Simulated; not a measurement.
# LuH, PBE: a self-consistent calculation at fixed positions

Program: an electronic-structure code (development build), plane waves with its own PAW datasets. The cell is a known structure type with other elements put in, then strained and with its atoms displaced. It was generated, and needn't be a real material.

## Input

Lengths are in Å, energies in eV and positions fractional. Keys for the starting density, mixing and convergence are left out.

```yaml
crystal:
  lattice:
    - [-0.00318, 2.374477, 2.398802]
    - [2.254068, 0.021487, 2.374135]
    - [2.282221, 2.377962, -0.006666]
  atoms:
    - { symbol: Lu, position: [0.023516, 0.943419, 0.012959] }
    - { symbol: H, position: [0.539915, 0.471361, 0.487819] }
kpoints:
  mp_grid: { grid: [7, 7, 7], shift: [0.5, 0.0, 0.5] }
magnetization:
  spin_polarized: false
scf:
  occupations: { method: fermi_dirac, width: 0.037 }
  lower_state_search: "off"
hamiltonian:
  pseudopotentials: { kind: paw }
  xc: pbe
basis:
  ecutwfc: 420
```

## Result

- Free energy: -14748.7963 eV per cell, -7374.3981 eV per atom (its zero depends on the PAW datasets)
- Energy extrapolated to zero smearing: -14748.7937 eV per cell
- Valence electrons: 26
- k-points at the start of the run: 172
- Spin: not polarised

Electrons near each atom are the smooth valence density's integral over a sphere (radii in Å: Lu 1.40, H 0.66). The spheres may overlap, only waves up to 11 Å⁻¹ are summed, and the values aren't ionic charges.

| Atom | Electrons |
|---|---|
| Lu 1 | 23.08 |
| H 2 | 0.66 |

Long-wave Fourier components of the smooth valence density, as its integral over the cell times exp(-iG·r), in electrons:

| h k l | d, Å | Re | Im |
|---|---|---|---|
| 0 0 1 | 2.717 | 15.5 | -1.37 |
| 1 0 0 | 2.711 | 15.4 | -2.22 |
| 1 1 1 | 2.706 | 15.4 | 2.03 |
| 0 1 0 | 2.673 | 14.4 | 5.46 |
| 1 1 0 | 2.390 | 14.9 | 2.97 |
| 1 0 1 | 2.365 | 14.7 | -3.40 |
| 0 1 1 | 2.269 | 14.1 | 3.95 |
| 2 1 1 | 1.688 | 10.6 | -0.30 |
| 0 1 -1 | 1.675 | 9.53 | 4.34 |
| 1 0 -1 | 1.657 | 10.3 | -0.77 |
| 1 1 2 | 1.647 | 10.2 | 0.47 |
| 1 2 1 | 1.635 | 9.00 | 4.60 |
| 1 -1 0 | 1.629 | 8.83 | -4.84 |
| 2 1 0 | 1.440 | 7.71 | 0.54 |

This state isn't known to be the ground state.
